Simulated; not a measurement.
# Cs2WCl6Na, HSE06: a self-consistent calculation at fixed positions

Program: an electronic-structure code (development build), plane waves with its own PAW datasets. The cell is a known structure type with other elements put in, at an estimated volume. It was generated, and needn't be a real material.

## Input

Lengths are in Å, energies in eV and positions fractional. Keys for the starting density, mixing and convergence are left out.

```yaml
crystal:
  lattice:
    - [0.0, 5.254146, 5.254146]
    - [5.254146, 0.0, 5.254146]
    - [5.254146, 5.254146, 0.0]
  atoms:
    - { symbol: Cs, position: [0.75, 0.75, 0.75] }
    - { symbol: Cs, position: [0.25, 0.25, 0.25] }
    - { symbol: W, position: [0.5, 0.5, 0.5] }
    - { symbol: Cl, position: [0.26496, 0.73504, 0.73504] }
    - { symbol: Cl, position: [0.73504, 0.26496, 0.73504] }
    - { symbol: Cl, position: [0.73504, 0.26496, 0.26496] }
    - { symbol: Cl, position: [0.26496, 0.73504, 0.26496] }
    - { symbol: Cl, position: [0.73504, 0.73504, 0.26496] }
    - { symbol: Cl, position: [0.26496, 0.26496, 0.73504] }
    - { symbol: Na, position: [0.0, 0.0, 0.0] }
kpoints:
  mp_grid: { grid: [2, 2, 2], shift: [0, 0, 0] }
magnetization:
  spin_polarized: false
scf:
  occupations: { method: fermi_dirac }
hamiltonian:
  pseudopotentials: { kind: paw }
  xc: hse06
basis:
  ecutwfc: 420
```

## Result

The hybrid ran on the mesh above. Its free energy and density were then corrected to a 3×3×3 mesh, by adding the change that a PBE run showed between the two meshes.

- Free energy: -29718.0854 eV per cell, -2971.8085 eV per atom (its zero depends on the PAW datasets)
- Valence electrons: 83
- k-points at the start of the run: 3
- Spin: not polarised

Electrons near each atom are the smooth valence density's integral over a sphere (radii in Å: Cs 1.40, W 1.40, Cl 1.28, Na 1.40). The spheres may overlap, only waves up to 11 Å⁻¹ are summed, and the values aren't ionic charges.

| Atom | Electrons |
|---|---|
| Cs 1 | 6.69 |
| Cs 2 | 6.69 |
| W 3 | 12.19 |
| Cl 4 | 6.27 |
| Cl 5 | 6.27 |
| Cl 6 | 6.27 |
| Cl 7 | 6.27 |
| Cl 8 | 6.27 |
| Cl 9 | 6.27 |
| Na 10 | 8.23 |

Long-wave Fourier components of the smooth valence density, as its integral over the cell times exp(-iG·r), in electrons:

| h k l | d, Å | Re | Im |
|---|---|---|---|
| 0 0 1 | 6.067 | -6.93 | 0.00 |
| 0 1 0 | 6.067 | -6.93 | 0.00 |
| 1 0 0 | 6.067 | -6.93 | 0.00 |
| 1 1 1 | 6.067 | -6.93 | 0.00 |
| 0 1 1 | 5.254 | 18.2 | 0.00 |
| 1 0 1 | 5.254 | 18.2 | 0.00 |
| 1 1 0 | 5.254 | 18.2 | 0.00 |
| 0 1 -1 | 3.715 | 15.7 | 0.00 |
| 1 0 -1 | 3.715 | 15.7 | 0.00 |
| 1 1 2 | 3.715 | 15.7 | 0.00 |
| 1 2 1 | 3.715 | 15.7 | 0.00 |
| 1 -1 0 | 3.715 | 15.7 | 0.00 |
| 2 1 1 | 3.715 | 15.7 | 0.00 |
| 1 1 -1 | 3.168 | -0.20 | 0.00 |

This state isn't known to be the ground state.
